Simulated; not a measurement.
# Pd4B4, PBE: a self-consistent calculation at fixed positions

Program: an electronic-structure code (development build), plane waves with its own PAW datasets. The cell is a known structure type with other elements put in, then strained and with its atoms displaced. It was generated, and needn't be a real material.

## Input

Lengths are in Å, energies in eV and positions fractional. Keys for the starting density, mixing and convergence are left out.

```yaml
crystal:
  lattice:
    - [5.304148, 0.01757, -0.003471]
    - [0.01604, 4.763409, 0.013238]
    - [-0.001913, 0.007994, 2.887575]
  atoms:
    - { symbol: Pd, position: [0.160634, 0.987628, 0.240114] }
    - { symbol: Pd, position: [0.813727, 0.984832, 0.748249] }
    - { symbol: Pd, position: [0.680942, 0.492044, 0.752455] }
    - { symbol: Pd, position: [0.320787, 0.507239, 0.271609] }
    - { symbol: B, position: [0.574068, 0.185989, 0.254136] }
    - { symbol: B, position: [0.441217, 0.82336, 0.753845] }
    - { symbol: B, position: [0.063736, 0.328907, 0.746072] }
    - { symbol: B, position: [0.934063, 0.672537, 0.265576] }
kpoints:
  mp_grid: { grid: [4, 4, 6], shift: [0.0, 0.5, 0.0] }
magnetization:
  spin_polarized: false
scf:
  occupations: { method: gaussian, width: 0.2146 }
  lower_state_search: "off"
hamiltonian:
  pseudopotentials: { kind: paw }
  xc: pbe
basis:
  ecutwfc: 420
```

## Result

- Free energy: -28508.2353 eV per cell, -3563.5294 eV per atom (its zero depends on the PAW datasets)
- Energy extrapolated to zero smearing: -28508.2036 eV per cell
- Valence electrons: 84
- k-points at the start of the run: 48
- Spin: not polarised

Electrons near each atom are the smooth valence density's integral over a sphere (radii in Å: Pd 1.40, B 1.15). The spheres may overlap, only waves up to 11 Å⁻¹ are summed, and the values aren't ionic charges.

| Atom | Electrons |
|---|---|
| Pd 1 | 18.46 |
| Pd 2 | 18.57 |
| Pd 3 | 18.55 |
| Pd 4 | 18.45 |
| B 5 | 3.21 |
| B 6 | 3.20 |
| B 7 | 3.12 |
| B 8 | 3.38 |

Long-wave Fourier components of the smooth valence density, as its integral over the cell times exp(-iG·r), in electrons:

| h k l | d, Å | Re | Im |
|---|---|---|---|
| 1 0 0 | 5.304 | 1.13 | 1.44 |
| 0 1 0 | 4.763 | -0.31 | 2.48 |
| 1 1 0 | 3.556 | 21.2 | 1.95 |
| 1 -1 0 | 3.532 | 19.3 | -0.12 |
| 0 0 1 | 2.888 | -0.95 | 0.12 |
| 2 0 0 | 2.652 | -22.1 | -1.89 |
| 1 0 -1 | 2.538 | 34.6 | 2.10 |
| 1 0 1 | 2.535 | -33.2 | -0.74 |
| 0 1 1 | 2.475 | 2.44 | -0.08 |
| 0 1 -1 | 2.463 | 1.00 | -0.01 |
| 0 2 0 | 2.382 | 34.7 | 3.38 |
| 2 1 0 | 2.324 | -1.35 | -2.60 |
| 2 -1 0 | 2.311 | 3.86 | -1.05 |
| 1 1 1 | 2.245 | 2.28 | -4.45 |

This state isn't known to be the ground state.
